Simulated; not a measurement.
# Te2AgSb, r2SCAN with spin-orbit coupling: a self-consistent calculation at fixed positions

Program: an electronic-structure code (development build), plane waves with its own PAW datasets. The cell matches entry 4111784 of the Crystallography Open Database, at 1.046 times its volume per atom.

## Input

Lengths are in Å, energies in eV and positions fractional. Keys for the starting density, mixing and convergence are left out.

```yaml
crystal:
  lattice:
    - [4.354415, 0.0, 0.0]
    - [-2.177207, 3.771038, 0.0]
    - [-2.177207, 1.257013, 7.110847]
  atoms:
    - { symbol: Te, position: [0.24998, 0.75002, 0.74994] }
    - { symbol: Te, position: [0.75002, 0.24998, 0.25006] }
    - { symbol: Ag, position: [0.5, 0.5, 0.5] }
    - { symbol: Sb, position: [0.0, 0.0, 0.0] }
kpoints:
  mp_grid: { grid: [5, 5, 3], shift: [0.5, 0.5, 0.5] }
magnetization:
  noncollinear: true
  spin_orbit: true
scf:
  occupations: { method: fermi_dirac }
hamiltonian:
  pseudopotentials: { kind: paw_fr }
  xc: r2scan
basis:
  ecutwfc: 500
```

## Result

- Free energy: -28051.8093 eV per cell, -7012.9523 eV per atom (its zero depends on the PAW datasets)
- Energy extrapolated to zero smearing: -28051.7974 eV per cell
- Valence electrons: 66
- k-points at the start of the run: 24
- Spin: spinor wavefunctions, with every site's spin moment under 0.01 μB

Electrons near each atom are the smooth valence density's integral over a sphere (radii in Å: Te 1.40, Ag 1.40, Sb 1.40). The spheres may overlap, only waves up to 11 Å⁻¹ are summed, and the values aren't ionic charges.

| Atom | Electrons |
|---|---|
| Te 1 | 14.07 |
| Te 2 | 14.07 |
| Ag 3 | 17.89 |
| Sb 4 | 12.90 |

Long-wave Fourier components of the smooth valence density, as its integral over the cell times exp(-iG·r), in electrons:

| h k l | d, Å | Re | Im |
|---|---|---|---|
| 0 0 1 | 7.111 | -4.22 | 0.00 |
| 0 1 0 | 3.713 | -4.12 | 0.00 |
| 1 0 0 | 3.713 | -4.12 | 0.00 |
| 1 -1 -1 | 3.713 | -4.13 | 0.00 |
| 0 0 2 | 3.555 | 2.60 | 0.00 |
| 0 1 1 | 3.555 | 2.60 | 0.00 |
| 1 0 -1 | 3.555 | 2.60 | 0.00 |
| 1 -1 0 | 3.555 | 2.60 | 0.00 |
| 0 1 -1 | 3.079 | 41.0 | 0.00 |
| 1 -1 -2 | 3.079 | 41.1 | 0.00 |
| 1 0 1 | 3.079 | 41.0 | 0.00 |
| 0 1 2 | 2.825 | -3.73 | 0.00 |
| 1 0 -2 | 2.825 | -3.73 | 0.00 |
| 1 -1 1 | 2.825 | -3.72 | 0.00 |

This state isn't known to be the ground state.
